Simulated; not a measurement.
# W2Mg2, HSE06: a self-consistent calculation at fixed positions

Program: an electronic-structure code (development build), plane waves with its own PAW datasets. The cell is strained, with displaced atoms. It was generated, and needn't be a real material.

## Input

Lengths are in Å, energies in eV and positions fractional. Keys for the starting density, mixing and convergence are left out.

```yaml
crystal:
  lattice:
    - [4.561542, 0.02415, -0.043676]
    - [0.029208, 5.602394, -0.024963]
    - [-0.018292, -0.021553, 4.950681]
  atoms:
    - { symbol: W, position: [0.995271, 0.22625, 0.243997] }
    - { symbol: W, position: [0.02952, 0.82891, 0.746865] }
    - { symbol: Mg, position: [0.503847, 0.657273, 0.19314] }
    - { symbol: Mg, position: [0.495999, 0.329899, 0.754138] }
kpoints:
  mp_grid: { grid: [3, 2, 2], shift: [0, 0, 0] }
magnetization:
  spin_polarized: false
scf:
  occupations: { method: fermi_dirac }
hamiltonian:
  pseudopotentials: { kind: paw }
  xc: hse06
basis:
  ecutwfc: 420
```

## Result

The hybrid ran on the mesh above. Its free energy and density were then corrected to a 4×3×4 mesh, by adding the change that a PBE run showed between the two meshes.

- Free energy: -24607.9340 eV per cell, -6151.9835 eV per atom (its zero depends on the PAW datasets)
- Valence electrons: 48
- k-points at the start of the run: 8
- Spin: not polarised

Electrons near each atom are the smooth valence density's integral over a sphere (radii in Å: W 1.40, Mg 1.40). The spheres may overlap, only waves up to 11 Å⁻¹ are summed, and the values aren't ionic charges.

| Atom | Electrons |
|---|---|
| W 1 | 11.67 |
| W 2 | 11.66 |
| Mg 3 | 8.70 |
| Mg 4 | 8.67 |

Long-wave Fourier components of the smooth valence density, as its integral over the cell times exp(-iG·r), in electrons:

| h k l | d, Å | Re | Im |
|---|---|---|---|
| 0 1 0 | 5.602 | -1.85 | -1.63 |
| 0 0 1 | 4.950 | 3.43 | 0.52 |
| 1 0 0 | 4.561 | 3.83 | -1.62 |
| 0 1 -1 | 3.725 | 2.06 | -1.54 |
| 0 1 1 | 3.693 | -5.25 | 4.76 |
| 1 1 0 | 3.555 | 14.4 | -1.48 |
| 1 -1 0 | 3.519 | 11.7 | 0.04 |
| 1 0 -1 | 3.377 | -4.72 | 0.69 |
| 1 0 1 | 3.333 | -0.55 | -0.51 |
| 1 1 -1 | 2.909 | 25.0 | -5.09 |
| 1 -1 -1 | 2.875 | -22.9 | 1.17 |
| 1 1 1 | 2.866 | -22.0 | 0.55 |
| 1 -1 1 | 2.862 | 25.6 | 3.23 |
| 0 2 0 | 2.801 | -16.0 | 3.00 |

This state isn't known to be the ground state.
